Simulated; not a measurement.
# LiGaHSi, r2SCAN: a self-consistent calculation at fixed positions

Program: an electronic-structure code (development build), plane waves with its own PAW datasets. The cell is a known structure type with other elements put in, at an estimated volume. It was generated, and needn't be a real material.

## Input

Lengths are in Å, energies in eV and positions fractional. Keys for the starting density, mixing and convergence are left out.

```yaml
crystal:
  lattice:
    - [1.859749, 3.221178, 0.0]
    - [-1.859749, 3.221178, 0.0]
    - [0.0, 0.0, 4.442775]
  atoms:
    - { symbol: Li, position: [0.0, 0.0, 0.0] }
    - { symbol: Ga, position: [0.6667, 0.6666, 0.5494] }
    - { symbol: H, position: [0.6667, 0.6666, 0.9031] }
    - { symbol: Si, position: [0.3333, 0.3334, 0.4444] }
kpoints:
  mp_grid: { grid: [6, 6, 4], shift: [0.0, 0.0, 0.5] }
magnetization:
  spin_polarized: false
scf:
  occupations: { method: methfessel_paxton, width: 0.2212 }
  lower_state_search: "off"
hamiltonian:
  pseudopotentials: { kind: paw }
  xc: r2scan
basis:
  ecutwfc: 500
```

## Result

- Free energy: -4649.2562 eV per cell, -1162.3140 eV per atom (its zero depends on the PAW datasets)
- Energy extrapolated to zero smearing: -4649.2548 eV per cell
- Valence electrons: 21
- k-points at the start of the run: 42
- Spin: not polarised

Electrons near each atom are the smooth valence density's integral over a sphere (radii in Å: Li 1.40, Ga 1.40, H 0.66, Si 1.40). The spheres may overlap, only waves up to 11 Å⁻¹ are summed, and the values aren't ionic charges.

| Atom | Electrons |
|---|---|
| Li 1 | 2.53 |
| Ga 2 | 12.92 |
| H 3 | 0.69 |
| Si 4 | 3.72 |

Long-wave Fourier components of the smooth valence density, as its integral over the cell times exp(-iG·r), in electrons:

| h k l | d, Å | Re | Im |
|---|---|---|---|
| 0 0 1 | 4.443 | -9.56 | 2.99 |
| 0 1 0 | 3.221 | -3.92 | 7.70 |
| 1 0 0 | 3.221 | -3.91 | 7.71 |
| 1 1 0 | 3.221 | -3.91 | -7.71 |
| 0 1 1 | 2.608 | 3.02 | -7.29 |
| 0 1 -1 | 2.608 | 8.44 | -4.57 |
| 1 0 1 | 2.608 | 3.01 | -7.29 |
| 1 0 -1 | 2.608 | 8.43 | -4.57 |
| 1 1 1 | 2.608 | 8.43 | 4.57 |
| 1 1 -1 | 2.608 | 3.01 | 7.29 |
| 0 0 2 | 2.221 | 8.21 | -3.65 |
| 1 -1 0 | 1.860 | 8.13 | 0.00 |
| 1 2 0 | 1.860 | 8.13 | 0.00 |
| 2 1 0 | 1.860 | 8.13 | 0.00 |

This state isn't known to be the ground state.
